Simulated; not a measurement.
# ReRb2Br6, PBE +U: a self-consistent calculation at fixed positions

Program: an electronic-structure code (development build), plane waves with its own PAW datasets. The cell is a known structure type with other elements put in, at an estimated volume. It was generated, and needn't be a real material.

## Input

Lengths are in Å, energies in eV and positions fractional. Keys for the starting density, mixing and convergence are left out.

```yaml
crystal:
  lattice:
    - [0.0, 5.39134642, 5.39134642]
    - [5.39134642, 0.0, 5.39134642]
    - [5.39134642, 5.39134642, 0.0]
  atoms:
    - { symbol: Re, position: [0.0, 0.0, 0.0], spin: 3.0 }
    - { symbol: Rb, position: [0.25, 0.25, 0.25] }
    - { symbol: Rb, position: [0.75, 0.75, 0.75] }
    - { symbol: Br, position: [0.77067947, 0.22932053, 0.22932053] }
    - { symbol: Br, position: [0.22932053, 0.77067947, 0.77067947] }
    - { symbol: Br, position: [0.22932053, 0.77067947, 0.22932053] }
    - { symbol: Br, position: [0.77067947, 0.22932053, 0.77067947] }
    - { symbol: Br, position: [0.22932053, 0.22932053, 0.77067947] }
    - { symbol: Br, position: [0.77067947, 0.77067947, 0.22932053] }
kpoints:
  mp_grid: { grid: [3, 3, 3], shift: [0.0, 0.0, 0.0] }
magnetization:
  spin_polarized: true
scf:
  occupations: { method: gaussian, width: 0.0157 }
hamiltonian:
  pseudopotentials: { kind: paw }
  xc: pbe
  hubbard:
    projectors: all-electron-ortho-atomic
    sites: [{ species: Re, l: d, u_eff: 1.88 }]
basis:
  ecutwfc: 420
```

## Result

- Free energy: -34109.4194 eV per cell, -3789.9355 eV per atom (its zero depends on the PAW datasets)
- Energy extrapolated to zero smearing: -34109.4194 eV per cell
- Valence electrons: 75
- k-points at the start of the run: 4
- Spin: collinear
- Total spin moment of the cell: about 3.0 μB

Electrons near each atom are the smooth valence density's integral over a sphere (radii in Å: Re 1.40, Rb 1.40, Br 1.40). The spheres may overlap, only waves up to 11 Å⁻¹ are summed, and the values aren't ionic charges. The spin moments are the program's own, from other spheres that don't overlap.

| Atom | Electrons | Spin moment, μB |
|---|---|---|
| Re 1 | 13.58 | 1.91 |
| Rb 2 | 7.43 | 0.01 |
| Rb 3 | 7.43 | 0.01 |
| Br 4 | 6.15 | 0.03 |
| Br 5 | 6.15 | 0.03 |
| Br 6 | 6.15 | 0.03 |
| Br 7 | 6.15 | 0.03 |
| Br 8 | 6.15 | 0.03 |
| Br 9 | 6.15 | 0.03 |

Eigenvalues of the Hubbard occupation matrices (spin up; spin down):

- Re 1 5d: 0.51 0.51 0.99 0.99 0.99; 0.21 0.21 0.21 0.44 0.44

Long-wave Fourier components of the smooth valence density, as its integral over the cell times exp(-iG·r), in electrons:

| h k l | d, Å | Re | Im |
|---|---|---|---|
| 0 0 1 | 6.225 | 17.2 | 0.00 |
| 0 1 0 | 6.225 | 17.2 | 0.00 |
| 1 0 0 | 6.225 | 17.2 | 0.00 |
| 1 1 1 | 6.225 | 17.2 | 0.00 |
| 0 1 1 | 5.391 | 9.70 | 0.00 |
| 1 0 1 | 5.391 | 9.70 | 0.00 |
| 1 1 0 | 5.391 | 9.70 | 0.00 |
| 0 1 -1 | 3.812 | 12.9 | 0.00 |
| 1 0 -1 | 3.812 | 12.9 | 0.00 |
| 1 1 2 | 3.812 | 12.9 | 0.00 |
| 1 -1 0 | 3.812 | 12.9 | 0.00 |
| 1 2 1 | 3.812 | 12.9 | 0.00 |
| 2 1 1 | 3.812 | 12.9 | 0.00 |
| 1 1 -1 | 3.251 | 7.95 | 0.00 |

This state isn't known to be the ground state.
